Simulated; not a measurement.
# O8In2Se2, PBE: a self-consistent calculation at fixed positions

Program: an electronic-structure code (development build), plane waves with its own PAW datasets. The cell is a known structure type with other elements put in, then strained and with its atoms displaced. It was generated, and needn't be a real material.

## Input

Lengths are in Å, energies in eV and positions fractional. Keys for the starting density, mixing and convergence are left out.

```yaml
crystal:
  lattice:
    - [4.272348, -0.003839, -0.00253]
    - [-0.087351, 6.561446, 0.003144]
    - [-2.091744, -3.280843, 6.10193]
  atoms:
    - { symbol: O, position: [0.319776, 0.796185, 0.194761] }
    - { symbol: In, position: [0.337538, 0.081605, 0.212827] }
    - { symbol: O, position: [0.82965, 0.248354, 0.49556] }
    - { symbol: O, position: [0.625114, 0.050044, 0.097825] }
    - { symbol: O, position: [0.332181, 0.439098, 0.232588] }
    - { symbol: O, position: [0.889814, 0.751505, 0.516137] }
    - { symbol: Se, position: [0.837232, 0.355313, 0.726171] }
    - { symbol: In, position: [0.691671, 0.883027, 0.795384] }
    - { symbol: O, position: [0.056932, 0.013126, 0.950792] }
    - { symbol: O, position: [0.659013, 0.543499, 0.760554] }
    - { symbol: O, position: [0.625561, 0.220661, 0.766469] }
    - { symbol: Se, position: [0.583479, 0.587196, 0.236786] }
kpoints:
  mp_grid: { grid: [5, 3, 3], shift: [0.0, 0.5, 0.0] }
magnetization:
  spin_polarized: false
scf:
  occupations: { method: fermi_dirac }
  lower_state_search: "off"
hamiltonian:
  pseudopotentials: { kind: paw }
  xc: pbe
basis:
  ecutwfc: 420
```

## Result

- Free energy: -26645.5730 eV per cell, -2220.4644 eV per atom (its zero depends on the PAW datasets)
- Energy extrapolated to zero smearing: -26645.4946 eV per cell
- Valence electrons: 106
- k-points at the start of the run: 23
- Spin: not polarised

Electrons near each atom are the smooth valence density's integral over a sphere (radii in Å: O 0.95, In 1.40, Se 1.40). The spheres may overlap, only waves up to 11 Å⁻¹ are summed, and the values aren't ionic charges.

| Atom | Electrons |
|---|---|
| O 1 | 5.78 |
| In 2 | 13.39 |
| O 3 | 6.07 |
| O 4 | 5.88 |
| O 5 | 6.21 |
| O 6 | 5.59 |
| Se 7 | 20.48 |
| In 8 | 12.73 |
| O 9 | 6.14 |
| O 10 | 6.27 |
| O 11 | 6.20 |
| Se 12 | 17.32 |

Long-wave Fourier components of the smooth valence density, as its integral over the cell times exp(-iG·r), in electrons:

| h k l | d, Å | Re | Im |
|---|---|---|---|
| 0 0 1 | 6.102 | 7.02 | -1.13 |
| 0 1 0 | 5.779 | 0.07 | -4.63 |
| 0 1 -1 | 5.779 | 2.58 | 2.45 |
| 1 0 -1 | 4.033 | 24.0 | -29.0 |
| 1 0 0 | 4.032 | -15.6 | 26.0 |
| 1 -1 0 | 3.603 | 0.71 | -4.39 |
| 1 1 -1 | 3.557 | 0.92 | -0.33 |
| 0 1 1 | 3.458 | 22.0 | 1.66 |
| 0 1 -2 | 3.457 | 20.5 | 0.43 |
| 0 2 -1 | 3.281 | 44.2 | 8.27 |
| 1 -1 -1 | 3.103 | 5.80 | 16.1 |
| 1 -1 1 | 3.102 | 2.00 | -11.6 |
| 1 1 -2 | 3.073 | 3.40 | 17.9 |
| 1 1 0 | 3.073 | 6.61 | -15.4 |

This state isn't known to be the ground state.
